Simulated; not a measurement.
# Eu2P2, PBE +U: a self-consistent calculation at fixed positions

Program: an electronic-structure code (development build), plane waves with its own PAW datasets. The cell is a known structure type with other elements put in, at an estimated volume. It was generated, and needn't be a real material.

## Input

Lengths are in Å, energies in eV and positions fractional. Keys for the starting density, mixing and convergence are left out.

```yaml
crystal:
  lattice:
    - [5.65869933, 2.82934966, 2.82934966]
    - [2.82934966, 5.65869933, 2.82934966]
    - [2.82934966, 2.82934966, 5.65869933]
  atoms:
    - { symbol: Eu, position: [0.0, 0.0, 0.0], spin: 6.0 }
    - { symbol: Eu, position: [0.5, 0.5, 0.5], spin: -6.0 }
    - { symbol: P, position: [0.25, 0.25, 0.25] }
    - { symbol: P, position: [0.75, 0.75, 0.75] }
kpoints:
  mp_grid: { grid: [5, 5, 5], shift: [0.5, 0.5, 0.5] }
magnetization:
  spin_polarized: true
scf:
  occupations: { method: fermi_dirac }
hamiltonian:
  pseudopotentials: { kind: paw }
  xc: pbe
  hubbard:
    projectors: all-electron-ortho-atomic
    sites: [{ species: Eu, l: f, u_eff: 2.15 }]
basis:
  ecutwfc: 420
```

## Result

- Free energy: -19047.8959 eV per cell, -4761.9740 eV per atom (its zero depends on the PAW datasets)
- Energy extrapolated to zero smearing: -19047.8210 eV per cell
- Valence electrons: 44
- k-points at the start of the run: 63 (the crystal's symmetry wasn't imposed)
- Spin: collinear
- Total spin moment of the cell: about 0.0 μB

Electrons near each atom are the smooth valence density's integral over a sphere (radii in Å: Eu 1.40, P 1.39). The spheres may overlap, only waves up to 11 Å⁻¹ are summed, and the values aren't ionic charges. The spin moments are the program's own, from other spheres that don't overlap.

| Atom | Electrons | Spin moment, μB |
|---|---|---|
| Eu 1 | 14.86 | 6.44 |
| Eu 2 | 14.86 | -6.44 |
| P 3 | 4.60 | 0.00 |
| P 4 | 4.60 | 0.00 |

Long-wave Fourier components of the smooth valence density, as its integral over the cell times exp(-iG·r), in electrons:

| h k l | d, Å | Re | Im |
|---|---|---|---|
| 0 1 1 | 3.267 | 16.4 | 0.00 |
| 1 0 1 | 3.267 | 16.4 | 0.00 |
| 1 1 0 | 3.267 | 16.4 | 0.00 |
| 2 2 2 | 3.267 | 16.4 | 0.00 |
| 1 1 2 | 2.829 | 21.5 | 0.00 |
| 1 2 1 | 2.829 | 21.5 | 0.00 |
| 2 1 1 | 2.829 | 21.5 | 0.00 |
| 0 1 -1 | 2.001 | 12.4 | 0.00 |
| 1 0 -1 | 2.001 | 12.4 | 0.00 |
| 1 -1 0 | 2.001 | 12.4 | 0.00 |
| 2 3 3 | 2.001 | 12.4 | 0.00 |
| 3 2 3 | 2.001 | 12.4 | 0.00 |
| 3 3 2 | 2.001 | 12.4 | 0.00 |
| 0 0 2 | 1.706 | 8.97 | 0.00 |

This state isn't known to be the ground state.
